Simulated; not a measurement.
# Bi2F6, Hartree-Fock: a self-consistent calculation at fixed positions

Program: an electronic-structure code (development build), plane waves with its own PAW datasets. The cell is strained, with displaced atoms. It was generated, and needn't be a real material.

## Input

Lengths are in Å, energies in eV and positions fractional. Keys for the starting density, mixing and convergence are left out.

```yaml
crystal:
  lattice:
    - [-2.976661, 0.037783, 2.893235]
    - [2.917841, -0.011824, 2.834414]
    - [-0.049607, 6.115218, 0.025959]
  atoms:
    - { symbol: Bi, position: [0.003074, 0.997695, 0.983521] }
    - { symbol: Bi, position: [0.496467, 0.487378, 0.514671] }
    - { symbol: F, position: [0.008467, 0.991111, 0.49734] }
    - { symbol: F, position: [0.515169, 0.484852, 0.005336] }
    - { symbol: F, position: [0.999862, 0.503147, 0.271151] }
    - { symbol: F, position: [0.525218, 0.006993, 0.750436] }
    - { symbol: F, position: [0.995537, 0.502995, 0.737999] }
    - { symbol: F, position: [0.499383, 0.014377, 0.288638] }
kpoints:
  mp_grid: { grid: [3, 3, 2], shift: [0, 0, 0] }
magnetization:
  spin_polarized: false
scf:
  occupations: { method: methfessel_paxton, width: 0.1019 }
hamiltonian:
  pseudopotentials: { kind: paw }
  xc: hf
basis:
  ecutwfc: 420
```

## Result

The hybrid ran on the mesh above. Its free energy and density were then corrected to a 4×5×3 mesh, by adding the change that a PBE run showed between the two meshes.

- Free energy: -29316.8884 eV per cell, -3664.6111 eV per atom (its zero depends on the PAW datasets)
- Valence electrons: 72
- k-points at the start of the run: 10
- Spin: not polarised

Electrons near each atom are the smooth valence density's integral over a sphere (radii in Å: Bi 1.40, F 0.96). The spheres may overlap, only waves up to 11 Å⁻¹ are summed, and the values aren't ionic charges.

| Atom | Electrons |
|---|---|
| Bi 1 | 11.93 |
| Bi 2 | 12.04 |
| F 3 | 6.83 |
| F 4 | 6.81 |
| F 5 | 6.82 |
| F 6 | 6.85 |
| F 7 | 6.85 |
| F 8 | 6.83 |

Long-wave Fourier components of the smooth valence density, as its integral over the cell times exp(-iG·r), in electrons:

| h k l | d, Å | Re | Im |
|---|---|---|---|
| 0 0 1 | 6.114 | -3.14 | 2.14 |
| 1 0 0 | 4.149 | 0.08 | 1.00 |
| 0 1 0 | 4.066 | -0.01 | -1.47 |
| 1 0 1 | 3.462 | 4.41 | 1.01 |
| 1 0 -1 | 3.405 | 6.41 | 0.80 |
| 0 1 -1 | 3.394 | 5.15 | -0.36 |
| 0 1 1 | 3.378 | 4.64 | 0.31 |
| 0 0 2 | 3.057 | 5.11 | 3.26 |
| 1 -1 0 | 2.946 | 4.14 | -2.61 |
| 1 1 0 | 2.863 | 4.07 | 2.32 |
| 1 -1 1 | 2.672 | 1.28 | 0.83 |
| 1 -1 -1 | 2.638 | 3.11 | -1.09 |
| 1 1 1 | 2.602 | 1.75 | 0.17 |
| 1 1 -1 | 2.585 | 2.76 | -1.81 |

This state isn't known to be the ground state.
